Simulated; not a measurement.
# Re3Au7Ag2, PBEsol: a self-consistent calculation at fixed positions

Program: an electronic-structure code (development build), plane waves with its own PAW datasets. The cell is a known structure type with other elements put in, at an estimated volume. It was generated, and needn't be a real material.

## Input

Lengths are in Å, energies in eV and positions fractional. Keys for the starting density, mixing and convergence are left out.

```yaml
crystal:
  lattice:
    - [2.754281, 4.770548, 0.0]
    - [-2.754281, 4.770548, 0.0]
    - [0.0, -3.180365, 8.761625]
  atoms:
    - { symbol: Re, position: [0.1429, 0.1429, 0.4287] }
    - { symbol: Re, position: [0.8571, 0.8571, 0.5713] }
    - { symbol: Au, position: [0.581, 0.581, 0.254] }
    - { symbol: Au, position: [0.092, 0.581, 0.254] }
    - { symbol: Au, position: [0.581, 0.092, 0.254] }
    - { symbol: Au, position: [0.908, 0.419, 0.746] }
    - { symbol: Au, position: [0.419, 0.419, 0.746] }
    - { symbol: Au, position: [0.419, 0.908, 0.746] }
    - { symbol: Au, position: [0.5, 0.5, 0.5] }
    - { symbol: Re, position: [0.0, 0.0, 0.0] }
    - { symbol: Ag, position: [0.3356, 0.3356, 0.0068] }
    - { symbol: Ag, position: [0.6644, 0.6644, 0.9932] }
kpoints:
  mp_grid: { grid: [4, 4, 2], shift: [0.5, 0.5, 0.5] }
magnetization:
  spin_polarized: false
scf:
  occupations: { method: fermi_dirac, width: 0.0273 }
  lower_state_search: "off"
hamiltonian:
  pseudopotentials: { kind: paw }
  xc: pbesol
basis:
  ecutwfc: 420
```

## Result

- Free energy: -138290.7614 eV per cell, -11524.2301 eV per atom (its zero depends on the PAW datasets)
- Energy extrapolated to zero smearing: -138290.7436 eV per cell
- Valence electrons: 216
- k-points at the start of the run: 10
- Spin: not polarised

Electrons near each atom are the smooth valence density's integral over a sphere (radii in Å: Re 1.40, Au 1.40, Ag 1.40). The spheres may overlap, only waves up to 11 Å⁻¹ are summed, and the values aren't ionic charges.

| Atom | Electrons |
|---|---|
| Re 1 | 12.94 |
| Re 2 | 12.94 |
| Au 3 | 17.94 |
| Au 4 | 17.94 |
| Au 5 | 17.94 |
| Au 6 | 17.94 |
| Au 7 | 17.94 |
| Au 8 | 17.94 |
| Au 9 | 18.02 |
| Re 10 | 12.90 |
| Ag 11 | 18.20 |
| Ag 12 | 18.20 |

Long-wave Fourier components of the smooth valence density, as its integral over the cell times exp(-iG·r), in electrons:

| h k l | d, Å | Re | Im |
|---|---|---|---|
| 0 0 1 | 8.762 | 4.34 | 0.00 |
| 1 1 -1 | 4.694 | -33.9 | 0.00 |
| 0 1 0 | 4.694 | -33.9 | 0.00 |
| 1 0 0 | 4.694 | -33.9 | 0.00 |
| 1 1 0 | 4.484 | -5.78 | 0.00 |
| 0 1 -1 | 4.484 | -5.78 | 0.00 |
| 1 0 -1 | 4.484 | -5.78 | 0.00 |
| 0 0 2 | 4.381 | -19.0 | 0.00 |
| 1 1 -2 | 3.861 | 2.41 | 0.00 |
| 0 1 1 | 3.861 | 2.41 | 0.00 |
| 1 0 1 | 3.861 | 2.41 | 0.00 |
| 1 1 1 | 3.533 | 4.43 | 0.00 |
| 0 1 -2 | 3.533 | 4.44 | 0.00 |
| 1 0 -2 | 3.533 | 4.44 | 0.00 |

This state isn't known to be the ground state.
